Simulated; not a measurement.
# Mo2Zn2Sn8, PBE: a self-consistent calculation at fixed positions

Program: an electronic-structure code (development build), plane waves with its own PAW datasets. The cell is a known structure type with other elements put in, then strained and with its atoms displaced. It was generated, and needn't be a real material.

## Input

Lengths are in Å, energies in eV and positions fractional. Keys for the starting density, mixing and convergence are left out.

```yaml
crystal:
  lattice:
    - [6.264347, -0.125945, -0.084409]
    - [-0.153825, 7.533758, -0.228894]
    - [-0.123407, -0.194591, 6.665456]
  atoms:
    - { symbol: Mo, position: [0.013544, 0.829754, 0.240629] }
    - { symbol: Mo, position: [0.002821, 0.17525, 0.760352] }
    - { symbol: Zn, position: [0.504275, 0.719213, 0.753344] }
    - { symbol: Zn, position: [0.491254, 0.297755, 0.235708] }
    - { symbol: Sn, position: [0.264859, 0.653765, 0.374335] }
    - { symbol: Sn, position: [0.73416, 0.636774, 0.084224] }
    - { symbol: Sn, position: [0.743206, 0.38377, 0.602105] }
    - { symbol: Sn, position: [0.236636, 0.386828, 0.9138] }
    - { symbol: Sn, position: [0.757736, 0.895758, 0.607109] }
    - { symbol: Sn, position: [0.222046, 0.894388, 0.940149] }
    - { symbol: Sn, position: [0.215259, 0.077119, 0.462944] }
    - { symbol: Sn, position: [0.817929, 0.099798, 0.083519] }
kpoints:
  mp_grid: { grid: [3, 3, 3], shift: [0.0, 0.5, 0.5] }
magnetization:
  spin_polarized: false
scf:
  occupations: { method: fermi_dirac }
  lower_state_search: "off"
hamiltonian:
  pseudopotentials: { kind: paw }
  xc: pbe
basis:
  ecutwfc: 420
```

## Result

- Free energy: -64734.9025 eV per cell, -5394.5752 eV per atom (its zero depends on the PAW datasets)
- Energy extrapolated to zero smearing: -64734.7719 eV per cell
- Valence electrons: 164
- k-points at the start of the run: 14
- Spin: not polarised

Electrons near each atom are the smooth valence density's integral over a sphere (radii in Å: Mo 1.40, Zn 1.40, Sn 1.40). The spheres may overlap, only waves up to 11 Å⁻¹ are summed, and the values aren't ionic charges.

| Atom | Electrons |
|---|---|
| Mo 1 | 13.29 |
| Mo 2 | 13.21 |
| Zn 3 | 11.50 |
| Zn 4 | 11.12 |
| Sn 5 | 12.41 |
| Sn 6 | 12.31 |
| Sn 7 | 12.17 |
| Sn 8 | 12.40 |
| Sn 9 | 12.32 |
| Sn 10 | 12.37 |
| Sn 11 | 12.37 |
| Sn 12 | 12.31 |

Long-wave Fourier components of the smooth valence density, as its integral over the cell times exp(-iG·r), in electrons:

| h k l | d, Å | Re | Im |
|---|---|---|---|
| 0 1 0 | 7.519 | 13.3 | 5.56 |
| 0 0 1 | 6.654 | 5.87 | 1.98 |
| 1 0 0 | 6.258 | 11.0 | -2.18 |
| 0 1 -1 | 5.139 | -10.4 | -1.25 |
| 1 -1 0 | 4.912 | 22.5 | 2.28 |
| 0 1 1 | 4.840 | 4.87 | 1.79 |
| 1 1 0 | 4.713 | 25.3 | -7.08 |
| 1 0 -1 | 4.637 | 9.12 | -0.33 |
| 1 0 1 | 4.483 | -0.86 | -1.02 |
| 1 -1 1 | 3.977 | -26.6 | 6.52 |
| 1 1 -1 | 3.967 | -35.5 | 12.3 |
| 1 -1 -1 | 3.928 | 38.2 | 2.95 |
| 0 2 0 | 3.760 | -16.4 | 4.21 |
| 1 1 1 | 3.736 | 31.6 | -4.92 |

This state isn't known to be the ground state.
